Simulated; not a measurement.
# Ni4Pt4Se4, a composed functional: a self-consistent calculation at fixed positions

Program: an electronic-structure code (development build), plane waves with its own PAW datasets. The cell is a known structure type with other elements put in, at an estimated volume. It was generated, and needn't be a real material.

## Input

Lengths are in Å, energies in eV and positions fractional. Keys for the starting density, mixing and convergence are left out.

```yaml
crystal:
  lattice:
    - [5.694835, 0.0, 0.0]
    - [0.0, 5.694835, 0.0]
    - [0.0, 0.0, 5.694835]
  atoms:
    - { symbol: Ni, position: [0.0001, 0.0001, 0.0001] }
    - { symbol: Ni, position: [0.4999, 0.9999, 0.5001] }
    - { symbol: Ni, position: [0.5001, 0.4999, 0.9999] }
    - { symbol: Ni, position: [0.9999, 0.5001, 0.4999] }
    - { symbol: Pt, position: [0.6208, 0.6208, 0.6208] }
    - { symbol: Pt, position: [0.8792, 0.3792, 0.1208] }
    - { symbol: Pt, position: [0.1208, 0.8792, 0.3792] }
    - { symbol: Pt, position: [0.3792, 0.1208, 0.8792] }
    - { symbol: Se, position: [0.3789, 0.3789, 0.3789] }
    - { symbol: Se, position: [0.1211, 0.6211, 0.8789] }
    - { symbol: Se, position: [0.8789, 0.1211, 0.6211] }
    - { symbol: Se, position: [0.6211, 0.8789, 0.1211] }
kpoints:
  mp_grid: { grid: [3, 3, 3], shift: [0.5, 0.5, 0.5] }
magnetization:
  spin_polarized: false
scf:
  occupations: { method: methfessel_paxton, width: 0.297 }
  lower_state_search: "off"
hamiltonian:
  pseudopotentials: { kind: paw }
  xc: { exchange: b88, correlation: pbe }
basis:
  ecutwfc: 420
```

## Result

- Free energy: -95563.5646 eV per cell, -7963.6304 eV per atom (its zero depends on the PAW datasets)
- Energy extrapolated to zero smearing: -95563.5739 eV per cell
- Valence electrons: 208
- k-points at the start of the run: 4
- Spin: not polarised

Electrons near each atom are the smooth valence density's integral over a sphere (radii in Å: Ni 1.38, Pt 1.40, Se 1.40). The spheres may overlap, only waves up to 11 Å⁻¹ are summed, and the values aren't ionic charges.

| Atom | Electrons |
|---|---|
| Ni 1 | 18.27 |
| Ni 2 | 18.27 |
| Ni 3 | 18.27 |
| Ni 4 | 18.27 |
| Pt 5 | 17.14 |
| Pt 6 | 17.14 |
| Pt 7 | 17.14 |
| Pt 8 | 17.14 |
| Se 9 | 15.20 |
| Se 10 | 15.20 |
| Se 11 | 15.20 |
| Se 12 | 15.20 |

Long-wave Fourier components of the smooth valence density, as its integral over the cell times exp(-iG·r), in electrons:

| h k l | d, Å | Re | Im |
|---|---|---|---|
| 0 1 1 | 4.027 | 0.00 | -1.70 |
| 0 1 -1 | 4.027 | 0.00 | -1.70 |
| 1 0 1 | 4.027 | 0.00 | -1.70 |
| 1 0 -1 | 4.027 | 0.00 | 1.70 |
| 1 1 0 | 4.027 | 0.00 | -1.70 |
| 1 -1 0 | 4.027 | 0.00 | -1.70 |
| 1 1 1 | 3.288 | 21.4 | -0.24 |
| 1 1 -1 | 3.288 | 21.4 | 0.24 |
| 1 -1 1 | 3.288 | 21.4 | 0.24 |
| 1 -1 -1 | 3.288 | 21.4 | -0.24 |
| 0 0 2 | 2.847 | 57.5 | 0.00 |
| 0 2 0 | 2.847 | 57.5 | 0.00 |
| 2 0 0 | 2.847 | 57.5 | 0.00 |
| 0 1 2 | 2.547 | 0.00 | -1.44 |

This state isn't known to be the ground state.
